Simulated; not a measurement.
# S4Tl2Co4, PBE: a self-consistent calculation at fixed positions

Program: an electronic-structure code (development build), plane waves with its own PAW datasets. The cell is strained, with displaced atoms. It was generated, and needn't be a real material.

## Input

Lengths are in Å, energies in eV and positions fractional. Keys for the starting density, mixing and convergence are left out.

```yaml
crystal:
  lattice:
    - [-1.865759, 1.871813, 6.33098]
    - [3.689507, -0.008908, -0.009559]
    - [-0.017815, 7.278979, 0.054994]
  atoms:
    - { symbol: S, position: [0.699948, 0.405509, 0.343117] }
    - { symbol: S, position: [0.712477, 0.411099, 0.815708] }
    - { symbol: S, position: [0.305212, 0.649245, 0.146535] }
    - { symbol: S, position: [0.328444, 0.6839, 0.665408] }
    - { symbol: Tl, position: [0.011767, 0.999967, 0.951767] }
    - { symbol: Tl, position: [0.016698, 0.052792, 0.502953] }
    - { symbol: Co, position: [0.502219, 0.271372, 0.638604] }
    - { symbol: Co, position: [0.489032, 0.260792, 0.121173] }
    - { symbol: Co, position: [0.49096, 0.779308, 0.853695] }
    - { symbol: Co, position: [0.528998, 0.766368, 0.377669] }
kpoints:
  mp_grid: { grid: [3, 5, 3], shift: [0.5, 0.0, 0.5] }
magnetization:
  spin_polarized: false
scf:
  occupations: { method: fermi_dirac }
  lower_state_search: "off"
hamiltonian:
  pseudopotentials: { kind: paw }
  xc: pbe
basis:
  ecutwfc: 420
```

## Result

- Free energy: -47003.2996 eV per cell, -4700.3300 eV per atom (its zero depends on the PAW datasets)
- Energy extrapolated to zero smearing: -47003.1215 eV per cell
- Valence electrons: 118
- k-points at the start of the run: 23
- Spin: not polarised

Electrons near each atom are the smooth valence density's integral over a sphere (radii in Å: S 1.32, Tl 1.40, Co 1.39). The spheres may overlap, only waves up to 11 Å⁻¹ are summed, and the values aren't ionic charges.

| Atom | Electrons |
|---|---|
| S 1 | 5.76 |
| S 2 | 5.58 |
| S 3 | 5.62 |
| S 4 | 6.07 |
| Tl 5 | 11.23 |
| Tl 6 | 11.19 |
| Co 7 | 17.61 |
| Co 8 | 17.06 |
| Co 9 | 17.59 |
| Co 10 | 17.37 |

Long-wave Fourier components of the smooth valence density, as the integral over the cell of the density times exp(-iG·r), in electrons:

| h k l | d, Å | Re | Im |
|---|---|---|---|
| 0 0 1 | 6.966 | -1.29 | 7.12 |
| 1 0 0 | 6.312 | -47.4 | -0.36 |
| 1 0 1 | 5.547 | 2.02 | -4.33 |
| 1 0 -1 | 4.120 | -1.11 | -3.71 |
| 1 -1 0 | 3.546 | 11.4 | 0.06 |
| 0 1 0 | 3.536 | 7.97 | -0.69 |
| 1 0 2 | 3.511 | 8.45 | 3.40 |
| 0 0 2 | 3.483 | 3.81 | 3.37 |
| 1 -1 1 | 3.274 | -2.32 | -5.51 |
| 0 1 1 | 3.258 | 0.35 | 2.86 |
| 2 0 1 | 3.251 | -3.92 | 11.9 |
| 2 0 0 | 3.156 | 56.4 | -3.05 |
| 0 1 -1 | 3.058 | 1.49 | -2.56 |
| 1 -1 -1 | 3.057 | -2.68 | -2.66 |

This state isn't known to be the ground state. Spin polarisation was switched off, and a magnetic state may lie much lower.
